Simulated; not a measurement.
# Pd4Sb4Te4, PBE: a self-consistent calculation at fixed positions

Program: an electronic-structure code (development build), plane waves with its own PAW datasets. The cell matches entry 9012265 of the Crystallography Open Database, at 1.024 times its volume per atom.

## Input

Lengths are in Å, energies in eV and positions fractional. Keys for the starting density, mixing and convergence are left out.

```yaml
crystal:
  lattice:
    - [6.587251, 0.0, 0.0]
    - [0.0, 6.587251, 0.0]
    - [0.0, 0.0, 6.587251]
  atoms:
    - { symbol: Pd, position: [0.99802, 0.99802, 0.99802] }
    - { symbol: Pd, position: [0.50198, 0.00198, 0.49802] }
    - { symbol: Pd, position: [0.49802, 0.50198, 0.00198] }
    - { symbol: Pd, position: [0.00198, 0.49802, 0.50198] }
    - { symbol: Sb, position: [0.62709, 0.62709, 0.62709] }
    - { symbol: Sb, position: [0.87291, 0.37291, 0.12709] }
    - { symbol: Sb, position: [0.12709, 0.87291, 0.37291] }
    - { symbol: Sb, position: [0.37291, 0.12709, 0.87291] }
    - { symbol: Te, position: [0.37278, 0.37278, 0.37278] }
    - { symbol: Te, position: [0.12722, 0.62722, 0.87278] }
    - { symbol: Te, position: [0.87278, 0.12722, 0.62722] }
    - { symbol: Te, position: [0.62722, 0.87278, 0.12722] }
kpoints:
  mp_grid: { grid: [3, 3, 3], shift: [0.0, 0.0, 0.0] }
magnetization:
  spin_polarized: false
scf:
  occupations: { method: fermi_dirac }
  lower_state_search: "off"
hamiltonian:
  pseudopotentials: { kind: paw }
  xc: pbe
basis:
  ecutwfc: 420
```

## Result

- Free energy: -81753.3901 eV per cell, -6812.7825 eV per atom (its zero depends on the PAW datasets)
- Energy extrapolated to zero smearing: -81753.2827 eV per cell
- Valence electrons: 196
- k-points at the start of the run: 4
- Spin: not polarised

Electrons near each atom are the smooth valence density's integral over a sphere (radii in Å: Pd 1.40, Sb 1.40, Te 1.40). The spheres may overlap, only waves up to 11 Å⁻¹ are summed, and the values aren't ionic charges.

| Atom | Electrons |
|---|---|
| Pd 1 | 17.39 |
| Pd 2 | 17.39 |
| Pd 3 | 17.39 |
| Pd 4 | 17.39 |
| Sb 5 | 13.03 |
| Sb 6 | 13.03 |
| Sb 7 | 13.03 |
| Sb 8 | 13.03 |
| Te 9 | 14.12 |
| Te 10 | 14.12 |
| Te 11 | 14.12 |
| Te 12 | 14.12 |

Long-wave Fourier components of the smooth valence density, as its integral over the cell times exp(-iG·r), in electrons:

| h k l | d, Å | Re | Im |
|---|---|---|---|
| 0 1 1 | 4.658 | 0.00 | 2.31 |
| 0 1 -1 | 4.658 | 0.00 | 2.31 |
| 1 0 1 | 4.658 | 0.00 | 2.31 |
| 1 0 -1 | 4.658 | 0.00 | -2.31 |
| 1 1 0 | 4.658 | 0.00 | 2.31 |
| 1 -1 0 | 4.658 | 0.00 | 2.31 |
| 1 1 1 | 3.803 | 25.0 | 1.10 |
| 1 1 -1 | 3.803 | 25.0 | -1.10 |
| 1 -1 1 | 3.803 | 25.0 | -1.10 |
| 1 -1 -1 | 3.803 | 25.0 | 1.10 |
| 0 0 2 | 3.294 | 47.8 | 0.00 |
| 0 2 0 | 3.294 | 47.8 | 0.00 |
| 2 0 0 | 3.294 | 47.8 | 0.00 |
| 0 1 2 | 2.946 | 0.00 | -0.34 |

This state isn't known to be the ground state.
